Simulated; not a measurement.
# As2Rh2La2, PBE: a self-consistent calculation at fixed positions

Program: an electronic-structure code (development build), plane waves with its own PAW datasets. The cell matches entry 1532308 of the Crystallography Open Database, at 1.020 times its volume per atom.

## Input

Lengths are in Å, energies in eV and positions fractional. Keys for the starting density, mixing and convergence are left out.

```yaml
crystal:
  lattice:
    - [0.0, 4.214013, 0.0]
    - [4.214013, 0.0, 0.0]
    - [2.107007, 2.107007, -7.523226]
  atoms:
    - { symbol: As, position: [0.0, 0.0, 0.0] }
    - { symbol: As, position: [0.75, 0.25, 0.5] }
    - { symbol: Rh, position: [0.16511, 0.16511, 0.66978] }
    - { symbol: Rh, position: [0.91511, 0.41511, 0.16978] }
    - { symbol: La, position: [0.5808, 0.5808, 0.8384] }
    - { symbol: La, position: [0.3308, 0.8308, 0.3384] }
kpoints:
  mp_grid: { grid: [5, 5, 3], shift: [0.0, 0.0, 0.5] }
magnetization:
  spin_polarized: false
scf:
  occupations: { method: fermi_dirac }
  lower_state_search: "off"
hamiltonian:
  pseudopotentials: { kind: paw }
  xc: pbe
basis:
  ecutwfc: 420
```

## Result

- Free energy: -35025.1447 eV per cell, -5837.5241 eV per atom (its zero depends on the PAW datasets)
- Energy extrapolated to zero smearing: -35025.0847 eV per cell
- Valence electrons: 86
- k-points at the start of the run: 24
- Spin: not polarised

Electrons near each atom are the smooth valence density's integral over a sphere (radii in Å: As 1.40, Rh 1.40, La 1.40). The spheres may overlap, only waves up to 11 Å⁻¹ are summed, and the values aren't ionic charges.

| Atom | Electrons |
|---|---|
| As 1 | 14.36 |
| As 2 | 14.36 |
| Rh 3 | 16.40 |
| Rh 4 | 16.40 |
| La 5 | 8.20 |
| La 6 | 8.20 |

Long-wave Fourier components of the smooth valence density, as its integral over the cell times exp(-iG·r), in electrons:

| h k l | d, Å | Re | Im |
|---|---|---|---|
| 0 1 0 | 4.058 | 4.90 | -21.6 |
| 0 1 1 | 4.058 | 4.90 | 21.6 |
| 1 0 0 | 4.058 | 21.6 | 4.90 |
| 1 0 1 | 4.058 | 21.6 | -4.90 |
| 0 0 2 | 3.762 | 4.57 | -11.4 |
| 0 1 -1 | 3.226 | -5.21 | 3.07 |
| 0 1 2 | 3.226 | -5.21 | -3.07 |
| 1 0 2 | 3.226 | 3.07 | -5.21 |
| 1 0 -1 | 3.226 | 3.07 | 5.21 |
| 1 1 0 | 2.770 | 13.0 | -23.3 |
| 1 -1 1 | 2.770 | 13.0 | 23.3 |
| 1 -1 -1 | 2.770 | 13.0 | -23.3 |
| 1 1 2 | 2.770 | 13.0 | 23.3 |
| 0 1 -2 | 2.449 | 24.1 | -5.55 |

This state isn't known to be the ground state.
